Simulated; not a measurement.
# K, RPBE: a self-consistent calculation at fixed positions

Program: an electronic-structure code (development build), plane waves with its own PAW datasets. The cell matches entry 9011007 of the Crystallography Open Database, at 0.995 times its volume per atom.

## Input

Lengths are in Å, energies in eV and positions fractional. Keys for the starting density, mixing and convergence are left out.

```yaml
crystal:
  lattice:
    - [-2.61944888, 2.61944888, 2.61944888]
    - [2.61944888, -2.61944888, 2.61944888]
    - [2.61944888, 2.61944888, -2.61944888]
  atoms:
    - { symbol: K, position: [0.0, 0.0, 0.0] }
kpoints:
  mp_grid: { grid: [5, 5, 5], shift: [0.0, 0.0, 0.0] }
magnetization:
  spin_polarized: false
scf:
  occupations: { method: cold, width: 0.1219 }
hamiltonian:
  pseudopotentials: { kind: paw }
  xc: rpbe
basis:
  ecutwfc: 420
```

## Result

- Free energy: -1542.0767 eV per cell, -1542.0767 eV per atom (its zero depends on the PAW datasets)
- Energy extrapolated to zero smearing: -1542.0741 eV per cell
- Valence electrons: 9
- k-points at the start of the run: 10
- Spin: not polarised

Electrons near each atom are the smooth valence density's integral over a sphere (radii in Å: K 1.40). The spheres may overlap, only waves up to 11 Å⁻¹ are summed, and the values aren't ionic charges.

| Atom | Electrons |
|---|---|
| K 1 | 7.80 |

Long-wave Fourier components of the smooth valence density, as its integral over the cell times exp(-iG·r), in electrons:

| h k l | d, Å | Re | Im |
|---|---|---|---|
| 0 0 1 | 3.704 | 5.88 | 0.00 |
| 0 1 0 | 3.704 | 5.88 | 0.00 |
| 0 1 -1 | 3.704 | 5.88 | 0.00 |
| 1 0 0 | 3.704 | 5.88 | 0.00 |
| 1 0 -1 | 3.704 | 5.88 | 0.00 |
| 1 -1 0 | 3.704 | 5.88 | 0.00 |
| 1 1 -1 | 2.619 | 4.43 | 0.00 |
| 1 -1 1 | 2.619 | 4.43 | 0.00 |
| 1 -1 -1 | 2.619 | 4.43 | 0.00 |
| 0 1 1 | 2.139 | 3.34 | 0.00 |
| 0 1 -2 | 2.139 | 3.34 | 0.00 |
| 0 2 -1 | 2.139 | 3.34 | 0.00 |
| 1 0 1 | 2.139 | 3.34 | 0.00 |
| 1 1 0 | 2.139 | 3.34 | 0.00 |

This state isn't known to be the ground state.
